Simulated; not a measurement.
# ZnCo, PBE: a self-consistent calculation at fixed positions

Program: an electronic-structure code (development build), plane waves with its own PAW datasets. The cell is a known structure type with other elements put in, at an estimated volume. It was generated, and needn't be a real material.

## Input

Lengths are in Å, energies in eV and positions fractional. Keys for the starting density, mixing and convergence are left out.

```yaml
crystal:
  lattice:
    - [2.842018, 0.0, 0.0]
    - [0.0, 2.842018, 0.0]
    - [0.0, 0.0, 2.842018]
  atoms:
    - { symbol: Zn, position: [0.0, 0.0, 0.0] }
    - { symbol: Co, position: [0.5, 0.5, 0.5] }
kpoints:
  mp_grid: { grid: [6, 6, 6], shift: [0.5, 0.5, 0.5] }
magnetization:
  spin_polarized: false
scf:
  occupations: { method: fermi_dirac }
  lower_state_search: "off"
hamiltonian:
  pseudopotentials: { kind: paw }
  xc: pbe
basis:
  ecutwfc: 420
```

## Result

- Free energy: -8445.0973 eV per cell, -4222.5487 eV per atom (its zero depends on the PAW datasets)
- Energy extrapolated to zero smearing: -8445.0496 eV per cell
- Valence electrons: 29
- k-points at the start of the run: 10
- Spin: not polarised

Electrons near each atom are the smooth valence density's integral over a sphere (radii in Å: Zn 1.40, Co 1.39). The spheres may overlap, only waves up to 11 Å⁻¹ are summed, and the values aren't ionic charges.

| Atom | Electrons |
|---|---|
| Zn 1 | 11.76 |
| Co 2 | 16.81 |

Long-wave Fourier components of the smooth valence density, as the integral over the cell of the density times exp(-iG·r), in electrons:

| h k l | d, Å | Re | Im |
|---|---|---|---|
| 0 0 1 | 2.842 | -4.08 | 0.00 |
| 0 1 0 | 2.842 | -4.08 | 0.00 |
| 1 0 0 | 2.842 | -4.08 | 0.00 |
| 0 1 1 | 2.010 | 16.0 | 0.00 |
| 0 1 -1 | 2.010 | 16.0 | 0.00 |
| 1 0 1 | 2.010 | 16.0 | 0.00 |
| 1 0 -1 | 2.010 | 16.0 | 0.00 |
| 1 1 0 | 2.010 | 16.0 | 0.00 |
| 1 -1 0 | 2.010 | 16.0 | 0.00 |
| 1 1 1 | 1.641 | -2.61 | 0.00 |
| 1 1 -1 | 1.641 | -2.61 | 0.00 |
| 1 -1 1 | 1.641 | -2.61 | 0.00 |
| 1 -1 -1 | 1.641 | -2.61 | 0.00 |
| 0 0 2 | 1.421 | 11.1 | 0.00 |

This state isn't known to be the ground state. Spin polarisation was switched off, and a magnetic state may lie much lower.
